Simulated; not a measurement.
# GdSn2Ru3, PBE +U: a self-consistent calculation at fixed positions

Program: an electronic-structure code (development build), plane waves with its own PAW datasets. The cell is a known structure type with other elements put in, then strained and with its atoms displaced. It was generated, and needn't be a real material.

## Input

Lengths are in Å, energies in eV and positions fractional. Keys for the starting density, mixing and convergence are left out.

```yaml
crystal:
  lattice:
    - [6.499826, -0.183159, -0.24622]
    - [-3.408534, 5.465047, -0.013998]
    - [-0.135549, -0.087158, 3.441474]
  atoms:
    - { symbol: Gd, position: [0.000435, 0.982162, 0.026127] }
    - { symbol: Sn, position: [0.34618, 0.677188, 0.027634] }
    - { symbol: Sn, position: [0.646951, 0.328335, 0.017292] }
    - { symbol: Ru, position: [0.519373, 0.026515, 0.445092] }
    - { symbol: Ru, position: [0.527461, 0.510365, 0.532103] }
    - { symbol: Ru, position: [0.018188, 0.505133, 0.472697] }
kpoints:
  mp_grid: { grid: [4, 4, 5], shift: [0.0, 0.0, 0.0] }
magnetization:
  spin_polarized: true
scf:
  occupations: { method: fermi_dirac }
hamiltonian:
  pseudopotentials: { kind: paw }
  xc: pbe
  hubbard:
    projectors: atomic
    sites: [{ species: Gd, l: f, u: 8.04, j: 0.5 }]
basis:
  ecutwfc: 420
```

## Result

- Free energy: -39013.2656 eV per cell, -6502.2109 eV per atom (its zero depends on the PAW datasets)
- Energy extrapolated to zero smearing: -39013.2030 eV per cell
- Valence electrons: 94
- k-points at the start of the run: 42
- Spin: collinear
- Total spin moment of the cell: about 7.2 μB

Electrons near each atom are the smooth valence density's integral over a sphere (radii in Å: Gd 1.40, Sn 1.40, Ru 1.40). The spheres may overlap, only waves up to 11 Å⁻¹ are summed, and the values aren't ionic charges. The spin moments are the program's own, from other spheres that don't overlap.

| Atom | Electrons | Spin moment, μB |
|---|---|---|
| Gd 1 | 15.51 | 7.22 |
| Sn 2 | 12.90 | 0.00 |
| Sn 3 | 13.15 | 0.00 |
| Ru 4 | 15.59 | -0.07 |
| Ru 5 | 15.33 | -0.10 |
| Ru 6 | 15.29 | -0.10 |

Eigenvalues of the Hubbard occupation matrices (spin up; spin down):

- Gd 1 4f: 1.00 1.00 1.00 1.00 1.00 1.00 1.00; 0.00 0.00 0.00 0.00 0.00 0.00 0.00

Long-wave Fourier components of the smooth valence density, as its integral over the cell times exp(-iG·r), in electrons:

| h k l | d, Å | Re | Im |
|---|---|---|---|
| 1 -1 0 | 5.699 | -9.68 | -3.11 |
| 1 0 0 | 5.400 | -12.2 | 2.11 |
| 0 1 0 | 5.361 | -9.72 | 0.89 |
| 0 0 1 | 3.430 | -2.30 | -7.86 |
| 2 -1 0 | 3.238 | 18.1 | 3.92 |
| 1 -2 0 | 3.213 | 17.6 | -3.75 |
| 1 1 0 | 3.052 | 17.0 | 3.21 |
| 1 0 -1 | 3.026 | 10.3 | -1.19 |
| 1 -1 -1 | 2.994 | 11.5 | -7.19 |
| 0 1 -1 | 2.963 | 12.5 | 5.96 |
| 1 -1 1 | 2.887 | 12.0 | 5.30 |
| 2 -2 0 | 2.849 | 27.7 | -5.62 |
| 0 1 1 | 2.821 | 12.0 | -2.29 |
| 1 0 1 | 2.780 | 8.39 | -2.26 |

This state isn't known to be the ground state.
